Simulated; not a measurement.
# Cl2B2O2H10, r2SCAN: a self-consistent calculation at fixed positions

Program: an electronic-structure code (development build), plane waves with its own PAW datasets. The cell is a known structure type with other elements put in, at an estimated volume, with no exact symmetry. It was generated, and needn't be a real material.

## Input

Lengths are in Å, energies in eV and positions fractional. Keys for the starting density, mixing and convergence are left out.

```yaml
crystal:
  lattice:
    - [3.43760037, 3.03340038, 0.00206715]
    - [3.4349452, -3.03039563, 0.00138618]
    - [-0.00427171, -0.00095275, -8.49265136]
  atoms:
    - { symbol: Cl, position: [0.650694, 0.333942, 0.157655] }
    - { symbol: Cl, position: [0.351013, 0.656874, 0.653555] }
    - { symbol: B, position: [0.851753, 0.146212, 0.975517] }
    - { symbol: B, position: [0.146667, 0.854677, 0.473354] }
    - { symbol: O, position: [0.104683, 0.897626, 0.045919] }
    - { symbol: O, position: [0.884202, 0.095461, 0.548155] }
    - { symbol: H, position: [0.962675, 0.31007, 0.907965] }
    - { symbol: H, position: [0.027928, 0.681312, 0.405487] }
    - { symbol: H, position: [0.681273, 0.024409, 0.906219] }
    - { symbol: H, position: [0.321045, 0.975217, 0.406959] }
    - { symbol: H, position: [0.206369, 0.793434, 0.951919] }
    - { symbol: H, position: [0.787103, 0.205637, 0.449967] }
    - { symbol: H, position: [0.01629, 0.744335, 0.118454] }
    - { symbol: H, position: [0.990479, 0.251853, 0.614077] }
    - { symbol: H, position: [0.248222, 0.982036, 0.112496] }
    - { symbol: H, position: [0.750406, 0.014488, 0.620609] }
kpoints:
  mp_grid: { grid: [4, 4, 2], shift: [0.0, 0.0, 0.0] }
magnetization:
  spin_polarized: false
scf:
  occupations: { method: fermi_dirac }
  lower_state_search: "off"
hamiltonian:
  pseudopotentials: { kind: paw }
  xc: r2scan
basis:
  ecutwfc: 500
```

## Result

- Free energy: -3771.6288 eV per cell, -235.7268 eV per atom (its zero depends on the PAW datasets)
- Energy extrapolated to zero smearing: -3771.5603 eV per cell
- Valence electrons: 42
- k-points at the start of the run: 20
- Spin: not polarised

Electrons near each atom are the smooth valence density's integral over a sphere (radii in Å: Cl 1.28, B 1.15, O 0.95, H 0.66). The spheres may overlap, only waves up to 11 Å⁻¹ are summed, and the values aren't ionic charges.

| Atom | Electrons |
|---|---|
| Cl 1 | 6.25 |
| Cl 2 | 6.25 |
| B 3 | 3.54 |
| B 4 | 3.43 |
| O 5 | 6.13 |
| O 6 | 6.10 |
| H 7 | 0.87 |
| H 8 | 0.82 |
| H 9 | 0.82 |
| H 10 | 0.82 |
| H 11 | 0.91 |
| H 12 | 0.84 |
| H 13 | 0.83 |
| H 14 | 0.80 |
| H 15 | 0.98 |
| H 16 | 1.00 |

Long-wave Fourier components of the smooth valence density, as its integral over the cell times exp(-iG·r), in electrons:

| h k l | d, Å | Re | Im |
|---|---|---|---|
| 0 0 1 | 8.493 | -0.10 | -0.05 |
| 1 0 0 | 4.549 | 6.91 | 0.37 |
| 0 1 0 | 4.545 | 7.98 | -0.01 |
| 0 0 2 | 4.246 | 10.9 | -12.2 |
| 1 0 -1 | 4.011 | -2.17 | 0.65 |
| 1 0 1 | 4.008 | 2.80 | 0.56 |
| 0 1 -1 | 4.008 | 3.04 | -1.21 |
| 0 1 1 | 4.006 | -2.80 | -1.25 |
| 1 1 0 | 3.436 | 21.0 | 0.73 |
| 1 1 -1 | 3.187 | -0.28 | -0.31 |
| 1 1 1 | 3.184 | 0.41 | -0.27 |
| 1 0 -2 | 3.105 | 9.24 | -0.70 |
| 0 1 -2 | 3.104 | 9.56 | 0.04 |
| 1 0 2 | 3.103 | 9.44 | 0.71 |

This state isn't known to be the ground state.
